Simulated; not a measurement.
# SrS, a composed functional: a self-consistent calculation at fixed positions

Program: an electronic-structure code (development build), plane waves with its own PAW datasets. The cell is a known structure type with other elements put in, then strained and with its atoms displaced. It was generated, and needn't be a real material.

## Input

Lengths are in Å, energies in eV and positions fractional. Keys for the starting density, mixing and convergence are left out.

```yaml
crystal:
  lattice:
    - [0.03148, 2.836476, 2.836171]
    - [2.895864, 0.023689, 2.843962]
    - [2.893324, 2.841727, 0.026229]
  atoms:
    - { symbol: Sr, position: [0.01008, 0.013465, 0.994988] }
    - { symbol: S, position: [0.501531, 0.496189, 0.505313] }
kpoints:
  mp_grid: { grid: [3, 3, 3], shift: [0, 0, 0] }
magnetization:
  spin_polarized: false
scf:
  occupations: { method: fermi_dirac, width: 0.1086 }
hamiltonian:
  pseudopotentials: { kind: paw }
  xc:
    exchange: pbe
    correlation: pbe
    exx: { coeff: 0.308, omega: 0.235 }
basis:
  ecutwfc: 420
```

## Result

The hybrid ran on the mesh above. Its free energy and density were then corrected to a 6×6×6 mesh, by adding the change that a PBE run showed between the two meshes.

- Free energy: -4454.3903 eV per cell, -2227.1952 eV per atom (its zero depends on the PAW datasets)
- Valence electrons: 16
- k-points at the start of the run: 14
- Spin: not polarised

Electrons near each atom are the smooth valence density's integral over a sphere (radii in Å: Sr 1.40, S 1.32). The spheres may overlap, only waves up to 11 Å⁻¹ are summed, and the values aren't ionic charges.

| Atom | Electrons |
|---|---|
| Sr 1 | 8.17 |
| S 2 | 5.52 |

Long-wave Fourier components of the smooth valence density, as the integral over the cell of the density times exp(-iG·r), in electrons:

| h k l | d, Å | Re | Im |
|---|---|---|---|
| 1 1 1 | 3.315 | 1.96 | -0.55 |
| 0 1 0 | 3.279 | 1.97 | -0.51 |
| 0 0 1 | 3.275 | 1.99 | 0.27 |
| 1 0 0 | 3.267 | 1.98 | -0.30 |
| 0 1 1 | 2.879 | 6.99 | -0.26 |
| 1 0 1 | 2.827 | 6.79 | -0.24 |
| 1 1 0 | 2.827 | 6.74 | -0.59 |
| 1 2 1 | 2.029 | 3.16 | -0.47 |
| 1 1 2 | 2.027 | 3.19 | -0.24 |
| 1 -1 0 | 2.007 | 3.10 | 0.02 |
| 2 1 1 | 2.005 | 3.05 | -0.43 |
| 1 0 -1 | 2.005 | 3.08 | -0.20 |
| 0 1 -1 | 1.992 | 3.01 | -0.22 |
| 1 2 2 | 1.742 | 1.26 | -0.26 |

This state isn't known to be the ground state.
